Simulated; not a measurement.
# V2O5Cl2Sr3, r2SCAN: a self-consistent calculation at fixed positions

Program: an electronic-structure code (development build), plane waves with its own PAW datasets. The cell is a known structure type with other elements put in, at an estimated volume. It was generated, and needn't be a real material.

## Input

Lengths are in Å, energies in eV and positions fractional. Keys for the starting density, mixing and convergence are left out.

```yaml
crystal:
  lattice:
    - [0.0, 3.87337779, 0.0]
    - [3.87337779, 0.0, 0.0]
    - [1.93668939, 1.93668939, -12.25270093]
  atoms:
    - { symbol: V, position: [0.92295, 0.92295, 0.1541] }
    - { symbol: V, position: [0.07705, 0.07705, 0.8459] }
    - { symbol: O, position: [0.0, 0.0, 0.0] }
    - { symbol: O, position: [0.41182, 0.91182, 0.17636] }
    - { symbol: O, position: [0.91182, 0.41182, 0.17636] }
    - { symbol: O, position: [0.58818, 0.08818, 0.82364] }
    - { symbol: O, position: [0.08818, 0.58818, 0.82364] }
    - { symbol: Cl, position: [0.79525, 0.79525, 0.4095] }
    - { symbol: Cl, position: [0.20475, 0.20475, 0.5905] }
    - { symbol: Sr, position: [0.5, 0.5, 0.0] }
    - { symbol: Sr, position: [0.34453, 0.34453, 0.31094] }
    - { symbol: Sr, position: [0.65547, 0.65547, 0.68906] }
kpoints:
  mp_grid: { grid: [5, 5, 2], shift: [0.5, 0.5, 0.5] }
magnetization:
  spin_polarized: false
scf:
  occupations: { method: fermi_dirac }
  lower_state_search: "off"
hamiltonian:
  pseudopotentials: { kind: paw }
  xc: r2scan
basis:
  ecutwfc: 500
```

## Result

- Free energy: -21529.7013 eV per cell, -1794.1418 eV per atom (its zero depends on the PAW datasets)
- Energy extrapolated to zero smearing: -21529.6097 eV per cell
- Valence electrons: 100
- k-points at the start of the run: 15
- Spin: not polarised

Electrons near each atom are the smooth valence density's integral over a sphere (radii in Å: V 1.40, O 0.95, Cl 1.28, Sr 1.40). The spheres may overlap, only waves up to 11 Å⁻¹ are summed, and the values aren't ionic charges.

| Atom | Electrons |
|---|---|
| V 1 | 13.13 |
| V 2 | 13.13 |
| O 3 | 5.76 |
| O 4 | 5.77 |
| O 5 | 5.77 |
| O 6 | 5.77 |
| O 7 | 5.77 |
| Cl 8 | 6.28 |
| Cl 9 | 6.28 |
| Sr 10 | 8.01 |
| Sr 11 | 8.11 |
| Sr 12 | 8.11 |

Long-wave Fourier components of the smooth valence density, as its integral over the cell times exp(-iG·r), in electrons:

| h k l | d, Å | Re | Im |
|---|---|---|---|
| 0 0 1 | 12.253 | 21.8 | 0.00 |
| 0 0 2 | 6.126 | -14.7 | 0.00 |
| 0 0 3 | 4.084 | -15.8 | 0.00 |
| 0 1 0 | 3.826 | 12.1 | 0.00 |
| 0 1 1 | 3.826 | 12.1 | 0.00 |
| 1 0 0 | 3.826 | 12.1 | 0.00 |
| 1 0 1 | 3.826 | 12.1 | 0.00 |
| 0 1 2 | 3.500 | 5.95 | 0.00 |
| 0 1 -1 | 3.500 | 5.95 | 0.00 |
| 1 0 2 | 3.500 | 5.95 | 0.00 |
| 1 0 -1 | 3.500 | 5.95 | 0.00 |
| 0 0 4 | 3.063 | -12.7 | 0.00 |
| 0 1 3 | 3.039 | -7.04 | 0.00 |
| 0 1 -2 | 3.039 | -7.04 | 0.00 |

This state isn't known to be the ground state.
